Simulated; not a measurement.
# V2F6, r2SCAN +U: a self-consistent calculation at fixed positions

Program: an electronic-structure code (development build), plane waves with its own PAW datasets. The cell is a known structure type with other elements put in, at an estimated volume. It was generated, and needn't be a real material.

## Input

Lengths are in Å, energies in eV and positions fractional. Keys for the starting density, mixing and convergence are left out.

```yaml
crystal:
  lattice:
    - [4.61665855, 0.0, 0.0]
    - [-2.30832928, 3.99814634, 0.0]
    - [0.0, -2.6654276, 4.37833581]
  atoms:
    - { symbol: V, position: [0.0, 0.0, 0.0] }
    - { symbol: V, position: [0.5, 0.0, 0.5] }
    - { symbol: F, position: [0.909, 0.5, 0.75] }
    - { symbol: F, position: [0.25, 0.159, 0.75] }
    - { symbol: F, position: [0.591, 0.841, 0.75] }
    - { symbol: F, position: [0.091, 0.5, 0.25] }
    - { symbol: F, position: [0.75, 0.841, 0.25] }
    - { symbol: F, position: [0.409, 0.159, 0.25] }
kpoints:
  mp_grid: { grid: [5, 5, 4], shift: [0.0, 0.0, 0.5] }
magnetization:
  spin_polarized: true
scf:
  occupations: { method: fermi_dirac }
hamiltonian:
  pseudopotentials: { kind: paw }
  xc: r2scan
  hubbard:
    projectors: all-electron-ortho-atomic
    sites: [{ species: V, l: d, u_eff: 5.9 }]
basis:
  ecutwfc: 500
```

## Result

- Free energy: -10695.2532 eV per cell, -1336.9066 eV per atom (its zero depends on the PAW datasets)
- Energy extrapolated to zero smearing: -10695.2532 eV per cell
- Valence electrons: 68
- k-points at the start of the run: 30
- Spin: collinear
- Total spin moment of the cell: about 4.0 μB

Electrons near each atom are the smooth valence density's integral over a sphere (radii in Å: V 1.40, F 0.96). The spheres may overlap, only waves up to 11 Å⁻¹ are summed, and the values aren't ionic charges. The spin moments are the program's own, from other spheres that don't overlap.

| Atom | Electrons | Spin moment, μB |
|---|---|---|
| V 1 | 13.48 | 1.52 |
| V 2 | 13.48 | 1.52 |
| F 3 | 6.87 | 0.01 |
| F 4 | 6.87 | 0.01 |
| F 5 | 6.87 | 0.01 |
| F 6 | 6.87 | 0.01 |
| F 7 | 6.87 | 0.01 |
| F 8 | 6.87 | 0.01 |

Long-wave Fourier components of the smooth valence density, as its integral over the cell times exp(-iG·r), in electrons:

| h k l | d, Å | Re | Im |
|---|---|---|---|
| 0 1 0 | 3.415 | 18.5 | 0.00 |
| 1 0 -1 | 3.415 | 18.5 | 0.00 |
| 1 -1 1 | 3.415 | 18.5 | 0.00 |
| 0 1 -2 | 2.538 | 13.7 | 0.00 |
| 1 0 1 | 2.538 | 13.7 | 0.00 |
| 1 -1 -1 | 2.538 | 13.7 | 0.00 |
| 1 -2 1 | 2.308 | -0.66 | 0.00 |
| 1 1 -1 | 2.308 | -0.66 | 0.00 |
| 2 -1 0 | 2.308 | -0.66 | 0.00 |
| 0 0 2 | 2.189 | -13.7 | 0.00 |
| 1 1 0 | 2.042 | -21.4 | 0.00 |
| 1 1 -2 | 2.042 | 21.4 | 0.00 |
| 1 -2 2 | 2.042 | -21.4 | 0.00 |
| 1 -2 0 | 2.042 | 21.4 | 0.00 |

This state isn't known to be the ground state.
